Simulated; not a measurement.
# Ni2Cr4O8, PBE +U: a self-consistent calculation at fixed positions

Program: an electronic-structure code (development build), plane waves with its own PAW datasets. The cell matches entry 2009226 of the Crystallography Open Database, at 1.004 times its volume per atom.

## Input

Lengths are in Å, energies in eV and positions fractional. Keys for the starting density, mixing and convergence are left out.

```yaml
crystal:
  lattice:
    - [0.0, 4.16051865, 4.16051865]
    - [4.16051865, 0.0, 4.16051865]
    - [4.16051865, 4.16051865, 0.0]
  atoms:
    - { symbol: Ni, position: [0.375, 0.375, 0.375] }
    - { symbol: Ni, position: [0.625, 0.625, 0.625] }
    - { symbol: Cr, position: [0.0, 0.0, 0.5] }
    - { symbol: Cr, position: [0.0, 0.5, 0.0] }
    - { symbol: Cr, position: [0.0, 0.0, 0.0] }
    - { symbol: Cr, position: [0.5, 0.0, 0.0] }
    - { symbol: O, position: [0.2386, 0.2385, 0.2385] }
    - { symbol: O, position: [0.2156, 0.7615, 0.7614] }
    - { symbol: O, position: [0.2385, 0.2386, 0.7844] }
    - { symbol: O, position: [0.7615, 0.2156, 0.7615] }
    - { symbol: O, position: [0.7844, 0.2385, 0.2385] }
    - { symbol: O, position: [0.7615, 0.7614, 0.7615] }
    - { symbol: O, position: [0.2385, 0.7844, 0.2386] }
    - { symbol: O, position: [0.7614, 0.7615, 0.2156] }
kpoints:
  mp_grid: { grid: [4, 4, 4], shift: [0.0, 0.0, 0.0] }
magnetization:
  spin_polarized: true
scf:
  occupations: { method: methfessel_paxton, width: 0.0874 }
hamiltonian:
  pseudopotentials: { kind: paw }
  xc: pbe
  hubbard:
    projectors: all-electron-ortho-atomic
    sites:
      - { species: Cr, l: d, u_eff: 6.43 }
      - { species: Ni, l: d, u_eff: 4.92 }
basis:
  ecutwfc: 420
```

## Result

- Free energy: -29716.1790 eV per cell, -2122.5842 eV per atom (its zero depends on the PAW datasets)
- Energy extrapolated to zero smearing: -29716.1790 eV per cell
- Valence electrons: 140
- k-points at the start of the run: 36 (the crystal's symmetry wasn't imposed)
- Spin: collinear
- Total spin moment of the cell: about 8.0 μB

Electrons near each atom are the smooth valence density's integral over a sphere (radii in Å: Ni 1.38, Cr 1.40, O 0.95). The spheres may overlap, only waves up to 11 Å⁻¹ are summed, and the values aren't ionic charges. The spin moments are the program's own, from other spheres that don't overlap.

| Atom | Electrons | Spin moment, μB |
|---|---|---|
| Ni 1 | 17.63 | -1.65 |
| Ni 2 | 17.63 | -1.65 |
| Cr 3 | 14.05 | 2.52 |
| Cr 4 | 14.05 | 2.51 |
| Cr 5 | 14.05 | 2.51 |
| Cr 6 | 14.05 | 2.52 |
| O 7 | 5.80 | -0.10 |
| O 8 | 5.80 | -0.10 |
| O 9 | 5.80 | -0.10 |
| O 10 | 5.80 | -0.10 |
| O 11 | 5.80 | -0.10 |
| O 12 | 5.80 | -0.07 |
| O 13 | 5.80 | -0.07 |
| O 14 | 5.80 | -0.10 |

Long-wave Fourier components of the smooth valence density, as its integral over the cell times exp(-iG·r), in electrons:

| h k l | d, Å | Re | Im |
|---|---|---|---|
| 0 0 1 | 4.804 | 5.51 | 0.00 |
| 0 1 0 | 4.804 | 5.55 | -0.01 |
| 1 0 0 | 4.804 | 5.51 | 0.00 |
| 1 1 1 | 4.804 | -5.55 | 0.01 |
| 1 0 1 | 4.160 | 0.03 | 0.01 |
| 0 1 -1 | 2.942 | 27.3 | 0.04 |
| 1 0 -1 | 2.942 | 27.3 | 0.00 |
| 1 1 2 | 2.942 | -27.3 | -0.04 |
| 1 2 1 | 2.942 | -27.2 | -0.08 |
| 1 -1 0 | 2.942 | 27.3 | -0.04 |
| 2 1 1 | 2.942 | -27.3 | -0.04 |
| 0 1 2 | 2.509 | 32.5 | 0.00 |
| 0 2 1 | 2.509 | 32.4 | 0.05 |
| 1 0 2 | 2.509 | 32.4 | 0.00 |

This state isn't known to be the ground state.
